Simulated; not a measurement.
# F8Re2Bi2, r2SCAN: a self-consistent calculation at fixed positions

Program: an electronic-structure code (development build), plane waves with its own PAW datasets. The cell is a known structure type with other elements put in, at an estimated volume. It was generated, and needn't be a real material.

## Input

Lengths are in Å, energies in eV and positions fractional. Keys for the starting density, mixing and convergence are left out.

```yaml
crystal:
  lattice:
    - [4.03442462, 0.0, 0.0]
    - [2.01721281, -7.83659916, 0.0]
    - [0.0, 0.0, -5.81570899]
  atoms:
    - { symbol: F, position: [0.188, 0.624, 0.515] }
    - { symbol: F, position: [0.812, 0.376, 0.015] }
    - { symbol: F, position: [0.812, 0.376, 0.485] }
    - { symbol: F, position: [0.188, 0.624, 0.985] }
    - { symbol: Re, position: [0.0839, 0.8322, 0.75] }
    - { symbol: Re, position: [0.9161, 0.1678, 0.25] }
    - { symbol: Bi, position: [0.312, 0.376, 0.75] }
    - { symbol: Bi, position: [0.688, 0.624, 0.25] }
    - { symbol: F, position: [0.591, 0.818, 0.75] }
    - { symbol: F, position: [0.409, 0.182, 0.25] }
    - { symbol: F, position: [0.0, 0.0, 0.0] }
    - { symbol: F, position: [0.0, 0.0, 0.5] }
kpoints:
  mp_grid: { grid: [5, 3, 3], shift: [0.5, 0.5, 0.5] }
magnetization:
  spin_polarized: false
scf:
  occupations: { method: fermi_dirac }
  lower_state_search: "off"
hamiltonian:
  pseudopotentials: { kind: paw }
  xc: r2scan
basis:
  ecutwfc: 500
```

## Result

- Free energy: -53051.7906 eV per cell, -4420.9825 eV per atom (its zero depends on the PAW datasets)
- Energy extrapolated to zero smearing: -53051.6288 eV per cell
- Valence electrons: 116
- k-points at the start of the run: 16
- Spin: not polarised

Electrons near each atom are the smooth valence density's integral over a sphere (radii in Å: F 0.96, Re 1.40, Bi 1.40). The spheres may overlap, only waves up to 11 Å⁻¹ are summed, and the values aren't ionic charges.

| Atom | Electrons |
|---|---|
| F 1 | 6.74 |
| F 2 | 6.74 |
| F 3 | 6.74 |
| F 4 | 6.74 |
| Re 5 | 13.91 |
| Re 6 | 13.91 |
| Bi 7 | 12.61 |
| Bi 8 | 12.61 |
| F 9 | 6.79 |
| F 10 | 6.79 |
| F 11 | 6.82 |
| F 12 | 6.82 |

Long-wave Fourier components of the smooth valence density, as its integral over the cell times exp(-iG·r), in electrons:

| h k l | d, Å | Re | Im |
|---|---|---|---|
| 0 1 0 | 7.837 | -5.66 | 0.00 |
| 0 1 1 | 4.670 | -17.4 | 0.00 |
| 0 1 -1 | 4.670 | 17.4 | 0.00 |
| 0 2 0 | 3.918 | -5.81 | 0.00 |
| 1 0 0 | 3.907 | 21.2 | 0.00 |
| 1 1 0 | 3.907 | 21.2 | 0.00 |
| 0 2 1 | 3.250 | -38.4 | 0.00 |
| 0 2 -1 | 3.250 | 38.4 | 0.00 |
| 1 0 1 | 3.243 | 20.4 | 0.00 |
| 1 0 -1 | 3.243 | -20.4 | 0.00 |
| 1 1 1 | 3.243 | -20.4 | 0.00 |
| 1 1 -1 | 3.243 | 20.4 | 0.00 |
| 1 2 0 | 3.193 | 7.30 | 0.00 |
| 1 -1 0 | 3.193 | 7.30 | 0.00 |

This state isn't known to be the ground state.
